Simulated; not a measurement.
# Ta6Al2Sb4, r2SCAN: a self-consistent calculation at fixed positions

Program: an electronic-structure code (development build), plane waves with its own PAW datasets. The cell is a known structure type with other elements put in, at an estimated volume. It was generated, and needn't be a real material.

## Input

Lengths are in Å, energies in eV and positions fractional. Keys for the starting density, mixing and convergence are left out.

```yaml
crystal:
  lattice:
    - [1.783894, 3.089793, 0.0]
    - [-1.783894, 3.089793, 0.0]
    - [0.0, 0.0, 22.094447]
  atoms:
    - { symbol: Ta, position: [0.3333, 0.3334, 0.13418] }
    - { symbol: Ta, position: [0.6666, 0.6667, 0.63418] }
    - { symbol: Ta, position: [0.3333, 0.3334, 0.36582] }
    - { symbol: Ta, position: [0.6667, 0.6667, 0.86582] }
    - { symbol: Ta, position: [0.0, 0.0, 0.5] }
    - { symbol: Ta, position: [0.0, 0.0, 0.0] }
    - { symbol: Al, position: [0.0, 0.0, 0.75] }
    - { symbol: Al, position: [0.0, 0.0, 0.25] }
    - { symbol: Sb, position: [0.6667, 0.6666, 0.0683] }
    - { symbol: Sb, position: [0.3334, 0.3333, 0.5683] }
    - { symbol: Sb, position: [0.6667, 0.6666, 0.4317] }
    - { symbol: Sb, position: [0.3333, 0.3333, 0.9317] }
kpoints:
  mp_grid: { grid: [6, 6, 1], shift: [0.0, 0.0, 0.0] }
magnetization:
  spin_polarized: false
scf:
  occupations: { method: fermi_dirac }
  lower_state_search: "off"
hamiltonian:
  pseudopotentials: { kind: paw }
  xc: r2scan
basis:
  ecutwfc: 500
```

## Result

- Free energy: -86726.6748 eV per cell, -7227.2229 eV per atom (its zero depends on the PAW datasets)
- Energy extrapolated to zero smearing: -86726.4963 eV per cell
- Valence electrons: 144
- k-points at the start of the run: 13
- Spin: not polarised

Electrons near each atom are the smooth valence density's integral over a sphere (radii in Å: Ta 1.40, Al 1.40, Sb 1.40). The spheres may overlap, only waves up to 11 Å⁻¹ are summed, and the values aren't ionic charges.

| Atom | Electrons |
|---|---|
| Ta 1 | 11.32 |
| Ta 2 | 11.32 |
| Ta 3 | 11.32 |
| Ta 4 | 11.32 |
| Ta 5 | 11.83 |
| Ta 6 | 11.83 |
| Al 7 | 1.61 |
| Al 8 | 1.61 |
| Sb 9 | 14.10 |
| Sb 10 | 14.10 |
| Sb 11 | 14.10 |
| Sb 12 | 14.10 |

Long-wave Fourier components of the smooth valence density, as its integral over the cell times exp(-iG·r), in electrons:

| h k l | d, Å | Re | Im |
|---|---|---|---|
| 0 0 2 | 11.047 | 50.9 | 0.00 |
| 0 0 4 | 5.524 | -23.3 | 0.00 |
| 0 0 6 | 3.682 | -9.59 | 0.00 |
| 0 1 0 | 3.090 | -17.1 | 0.00 |
| 1 0 0 | 3.090 | -17.1 | 0.00 |
| 1 1 0 | 3.090 | -17.1 | 0.00 |
| 0 1 1 | 3.060 | -4.21 | 0.01 |
| 0 1 -1 | 3.060 | 4.21 | -0.01 |
| 1 0 1 | 3.060 | -4.20 | -0.01 |
| 1 0 -1 | 3.060 | 4.21 | 0.00 |
| 1 1 1 | 3.060 | 4.20 | -0.01 |
| 1 1 -1 | 3.060 | -4.21 | 0.00 |
| 0 1 2 | 2.976 | 2.12 | 0.00 |
| 0 1 -2 | 2.976 | 2.12 | 0.00 |

This state isn't known to be the ground state.
